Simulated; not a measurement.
# Dy2As4Cu2, r2SCAN: a self-consistent calculation at fixed positions

Program: an electronic-structure code (development build), plane waves with its own PAW datasets. The cell is strained, with displaced atoms. It was generated, and needn't be a real material.

## Input

Lengths are in Å, energies in eV and positions fractional. Keys for the starting density, mixing and convergence are left out.

```yaml
crystal:
  lattice:
    - [3.888306, -0.0728, 0.077159]
    - [-0.0728, 3.92115, 0.008325]
    - [0.195618, 0.021106, 10.114448]
  atoms:
    - { symbol: Dy, position: [0.248184, 0.240983, 0.244184] }
    - { symbol: Dy, position: [0.738666, 0.738822, 0.764221] }
    - { symbol: As, position: [0.711094, 0.267059, 0.007108] }
    - { symbol: As, position: [0.239027, 0.72502, 0.002518] }
    - { symbol: As, position: [0.761647, 0.760246, 0.336359] }
    - { symbol: As, position: [0.225886, 0.243109, 0.665895] }
    - { symbol: Cu, position: [0.729073, 0.203356, 0.507644] }
    - { symbol: Cu, position: [0.23972, 0.742624, 0.490526] }
kpoints:
  mp_grid: { grid: [5, 5, 2], shift: [0.5, 0.0, 0.5] }
magnetization:
  spin_polarized: false
scf:
  occupations: { method: fermi_dirac }
  lower_state_search: standard
hamiltonian:
  pseudopotentials: { kind: paw }
  xc: r2scan
basis:
  ecutwfc: 500
```

## Result

- Free energy: -53954.5666 eV per cell, -6744.3208 eV per atom (its zero depends on the PAW datasets)
- Energy extrapolated to zero smearing: -53954.2923 eV per cell
- Valence electrons: 138
- k-points at the start of the run: 25
- Spin: not polarised

Electrons near each atom are the smooth valence density's integral over a sphere (radii in Å: Dy 1.40, As 1.40, Cu 1.40). The spheres may overlap, only waves up to 11 Å⁻¹ are summed, and the values aren't ionic charges.

| Atom | Electrons |
|---|---|
| Dy 1 | 17.87 |
| Dy 2 | 17.83 |
| As 3 | 14.05 |
| As 4 | 14.04 |
| As 5 | 14.34 |
| As 6 | 14.31 |
| Cu 7 | 18.60 |
| Cu 8 | 18.60 |

Long-wave Fourier components of the smooth valence density, as the integral over the cell of the density times exp(-iG·r), in electrons:

| h k l | d, Å | Re | Im |
|---|---|---|---|
| 0 0 1 | 10.108 | -20.5 | -1.04 |
| 0 0 2 | 5.054 | 14.6 | 0.75 |
| 0 1 0 | 3.919 | 1.93 | 0.56 |
| 1 0 0 | 3.884 | -1.35 | -0.37 |
| 1 0 1 | 3.674 | -12.7 | -0.11 |
| 0 1 1 | 3.661 | -15.0 | -1.77 |
| 0 1 -1 | 3.647 | 0.07 | 1.57 |
| 1 0 -1 | 3.579 | 7.98 | 0.77 |
| 0 0 3 | 3.369 | 7.71 | -2.52 |
| 1 0 2 | 3.140 | -20.8 | -0.32 |
| 0 1 2 | 3.105 | -24.5 | 0.63 |
| 0 1 -2 | 3.089 | 25.5 | 1.36 |
| 1 0 -2 | 3.023 | 14.1 | 0.38 |
| 1 -1 0 | 2.812 | -3.55 | -0.03 |

This state isn't known to be the ground state. Spin polarisation was switched off, and a magnetic state may lie much lower.
